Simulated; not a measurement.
# Li4Ca4B4, PBE: a self-consistent calculation at fixed positions

Program: an electronic-structure code (development build), plane waves with its own PAW datasets. The cell is a known structure type with other elements put in, then strained and with its atoms displaced. It was generated, and needn't be a real material.

## Input

Lengths are in Å, energies in eV and positions fractional. Keys for the starting density, mixing and convergence are left out.

```yaml
crystal:
  lattice:
    - [0.162632, 5.03977, 3.506179]
    - [-0.10025, -4.929211, 3.340702]
    - [5.957691, 0.095, -3.370065]
  atoms:
    - { symbol: Li, position: [0.504817, 0.511432, 0.001523] }
    - { symbol: Li, position: [0.998711, 0.489666, 0.492484] }
    - { symbol: Li, position: [0.998067, 0.50093, 0.998337] }
    - { symbol: Li, position: [0.995725, 0.00728, 0.498589] }
    - { symbol: Ca, position: [0.514558, 0.256444, 0.511572] }
    - { symbol: Ca, position: [0.243413, 0.985753, 0.988741] }
    - { symbol: Ca, position: [0.480809, 0.743954, 0.488065] }
    - { symbol: Ca, position: [0.758203, 0.008767, 0.018282] }
    - { symbol: B, position: [0.20238, 0.300939, 0.243132] }
    - { symbol: B, position: [0.540186, 0.943285, 0.247669] }
    - { symbol: B, position: [0.799804, 0.703995, 0.750808] }
    - { symbol: B, position: [0.444984, 0.060873, 0.741469] }
kpoints:
  mp_grid: { grid: [4, 4, 3], shift: [0.5, 0.0, 0.5] }
magnetization:
  spin_polarized: false
scf:
  occupations: { method: fermi_dirac }
  lower_state_search: "off"
hamiltonian:
  pseudopotentials: { kind: paw }
  xc: pbe
basis:
  ecutwfc: 420
```

## Result

- Free energy: -8697.4522 eV per cell, -724.7877 eV per atom (its zero depends on the PAW datasets)
- Energy extrapolated to zero smearing: -8697.2580 eV per cell
- Valence electrons: 64
- k-points at the start of the run: 24
- Spin: not polarised

Electrons near each atom are the smooth valence density's integral over a sphere (radii in Å: Li 1.40, Ca 1.40, B 1.15). The spheres may overlap, only waves up to 11 Å⁻¹ are summed, and the values aren't ionic charges.

| Atom | Electrons |
|---|---|
| Li 1 | 2.63 |
| Li 2 | 2.60 |
| Li 3 | 2.57 |
| Li 4 | 2.54 |
| Ca 5 | 9.01 |
| Ca 6 | 8.94 |
| Ca 7 | 8.98 |
| Ca 8 | 8.91 |
| B 9 | 2.57 |
| B 10 | 2.63 |
| B 11 | 2.56 |
| B 12 | 2.58 |

Long-wave Fourier components of the smooth valence density, as its integral over the cell times exp(-iG·r), in electrons:

| h k l | d, Å | Re | Im |
|---|---|---|---|
| 0 0 1 | 5.982 | -0.02 | -0.54 |
| 1 0 0 | 5.254 | -13.5 | -0.29 |
| 1 0 -1 | 5.080 | 13.5 | 0.14 |
| 0 1 -1 | 5.069 | 13.1 | 0.92 |
| 0 1 0 | 5.011 | 13.3 | 0.15 |
| 1 -1 0 | 4.978 | -1.27 | 0.17 |
| 1 -1 1 | 3.926 | 7.84 | 0.15 |
| 1 -1 -1 | 3.734 | -6.15 | -0.30 |
| 1 1 -1 | 3.422 | -0.36 | -0.08 |
| 1 0 1 | 3.341 | 7.73 | 0.15 |
| 0 1 -2 | 3.263 | 7.54 | 1.02 |
| 0 1 1 | 3.217 | 7.24 | 0.38 |
| 1 0 -2 | 3.208 | -7.41 | -0.41 |
| 1 1 0 | 2.992 | -2.66 | -0.37 |

This state isn't known to be the ground state.
